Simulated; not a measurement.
# SnRb2I6, a composed functional: a self-consistent calculation at fixed positions

Program: an electronic-structure code (development build), plane waves with its own PAW datasets. The cell is a known structure type with other elements put in, at an estimated volume. It was generated, and needn't be a real material.

## Input

Lengths are in Å, energies in eV and positions fractional. Keys for the starting density, mixing and convergence are left out.

```yaml
crystal:
  lattice:
    - [0.0, 5.762661, 5.762661]
    - [5.762661, 0.0, 5.762661]
    - [5.762661, 5.762661, 0.0]
  atoms:
    - { symbol: Sn, position: [0.0, 0.0, 0.0] }
    - { symbol: Rb, position: [0.25, 0.25, 0.25] }
    - { symbol: Rb, position: [0.75, 0.75, 0.75] }
    - { symbol: I, position: [0.755, 0.245, 0.245] }
    - { symbol: I, position: [0.245, 0.755, 0.245] }
    - { symbol: I, position: [0.245, 0.755, 0.755] }
    - { symbol: I, position: [0.755, 0.245, 0.755] }
    - { symbol: I, position: [0.245, 0.245, 0.755] }
    - { symbol: I, position: [0.755, 0.755, 0.245] }
kpoints:
  mp_grid: { grid: [3, 3, 3], shift: [0.0, 0.0, 0.0] }
magnetization:
  spin_polarized: false
scf:
  occupations: { method: fermi_dirac }
  lower_state_search: "off"
hamiltonian:
  pseudopotentials: { kind: paw }
  xc: { exchange: { slater: 0.32, pbe: 0.68 }, correlation: lda }
basis:
  ecutwfc: 420
```

## Result

- Free energy: -57578.6747 eV per cell, -6397.6305 eV per atom (its zero depends on the PAW datasets)
- Energy extrapolated to zero smearing: -57578.6598 eV per cell
- Valence electrons: 134
- k-points at the start of the run: 4
- Spin: not polarised

Electrons near each atom are the smooth valence density's integral over a sphere (radii in Å: Sn 1.40, Rb 1.40, I 1.40). The spheres may overlap, only waves up to 11 Å⁻¹ are summed, and the values aren't ionic charges.

| Atom | Electrons |
|---|---|
| Sn 1 | 12.21 |
| Rb 2 | 7.43 |
| Rb 3 | 7.43 |
| I 4 | 15.14 |
| I 5 | 15.14 |
| I 6 | 15.14 |
| I 7 | 15.14 |
| I 8 | 15.14 |
| I 9 | 15.14 |

Long-wave Fourier components of the smooth valence density, as its integral over the cell times exp(-iG·r), in electrons:

| h k l | d, Å | Re | Im |
|---|---|---|---|
| 0 0 1 | 6.654 | 15.0 | 0.00 |
| 0 1 0 | 6.654 | 15.0 | 0.00 |
| 1 0 0 | 6.654 | 15.0 | 0.00 |
| 1 1 1 | 6.654 | 15.0 | 0.00 |
| 0 1 1 | 5.763 | 26.9 | 0.00 |
| 1 0 1 | 5.763 | 26.9 | 0.00 |
| 1 1 0 | 5.763 | 26.9 | 0.00 |
| 0 1 -1 | 4.075 | -4.02 | 0.00 |
| 1 0 -1 | 4.075 | -4.02 | 0.00 |
| 1 1 2 | 4.075 | -4.02 | 0.00 |
| 1 2 1 | 4.075 | -4.02 | 0.00 |
| 1 -1 0 | 4.075 | -4.02 | 0.00 |
| 2 1 1 | 4.075 | -4.02 | 0.00 |
| 0 1 2 | 3.475 | 8.35 | 0.00 |

This state isn't known to be the ground state.
